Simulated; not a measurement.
# BaMn2O3, r2SCAN +U: a self-consistent calculation at fixed positions

Program: an electronic-structure code (development build), plane waves with its own PAW datasets. The cell matches entry 2002227 of the Crystallography Open Database, at 1.001 times its volume per atom.

## Input

Lengths are in Å, energies in eV and positions fractional. Keys for the starting density, mixing and convergence are left out.

```yaml
crystal:
  lattice:
    - [-5.48499939, 2.19309951, 1.77648562]
    - [5.48499939, -2.19309951, 1.77648562]
    - [5.48499939, 2.19309951, -1.77648562]
  atoms:
    - { symbol: Ba, position: [0.5, 0.5, 0.0] }
    - { symbol: Mn, position: [0.5, 0.1883, 0.6883] }
    - { symbol: Mn, position: [0.5, 0.8117, 0.3117] }
    - { symbol: O, position: [0.0, 0.203, 0.203] }
    - { symbol: O, position: [0.0, 0.797, 0.797] }
    - { symbol: O, position: [0.5, 0.0, 0.5] }
kpoints:
  mp_grid: { grid: [6, 5, 5], shift: [0.5, 0.5, 0.0] }
magnetization:
  spin_polarized: true
scf:
  occupations: { method: fermi_dirac }
hamiltonian:
  pseudopotentials: { kind: paw }
  xc: r2scan
  hubbard:
    projectors: all-electron-ortho-atomic
    sites: [{ species: Mn, l: d, u_eff: 5.98 }]
basis:
  ecutwfc: 500
```

## Result

- Free energy: -15481.8192 eV per cell, -2580.3032 eV per atom (its zero depends on the PAW datasets)
- Energy extrapolated to zero smearing: -15481.8192 eV per cell
- Valence electrons: 58
- k-points at the start of the run: 75 (the crystal's symmetry wasn't imposed)
- Spin: collinear
- Total spin moment of the cell: about 0.0 μB

Electrons near each atom are the smooth valence density's integral over a sphere (radii in Å: Ba 1.40, Mn 1.40, O 0.95). The spheres may overlap, only waves up to 11 Å⁻¹ are summed, and the values aren't ionic charges. The spin moments are the program's own, from other spheres that don't overlap.

| Atom | Electrons | Spin moment, μB |
|---|---|---|
| Ba 1 | 7.41 | 0.00 |
| Mn 2 | 14.23 | 4.16 |
| Mn 3 | 14.23 | -4.16 |
| O 4 | 5.73 | -0.01 |
| O 5 | 5.73 | 0.01 |
| O 6 | 5.71 | 0.00 |

Long-wave Fourier components of the smooth valence density, as its integral over the cell times exp(-iG·r), in electrons:

| h k l | d, Å | Re | Im |
|---|---|---|---|
| 1 -1 -1 | 5.485 | -15.4 | 0.00 |
| 0 0 1 | 4.073 | -5.89 | 0.00 |
| 1 -1 0 | 4.073 | -5.89 | 0.00 |
| 0 1 0 | 3.380 | 12.0 | 0.00 |
| 1 0 -1 | 3.380 | 12.0 | 0.00 |
| 1 -1 -2 | 2.809 | 10.0 | 0.00 |
| 2 -2 -1 | 2.809 | 10.0 | 0.00 |
| 0 1 -1 | 2.761 | -18.2 | 0.00 |
| 1 0 0 | 2.761 | -18.2 | 0.00 |
| 2 -2 -2 | 2.743 | 10.9 | 0.00 |
| 1 -2 -1 | 2.548 | -21.8 | 0.00 |
| 2 -1 -2 | 2.548 | -21.8 | 0.00 |
| 0 1 1 | 2.466 | 0.39 | 0.00 |
| 1 0 -2 | 2.466 | 0.39 | 0.00 |

This state isn't known to be the ground state.
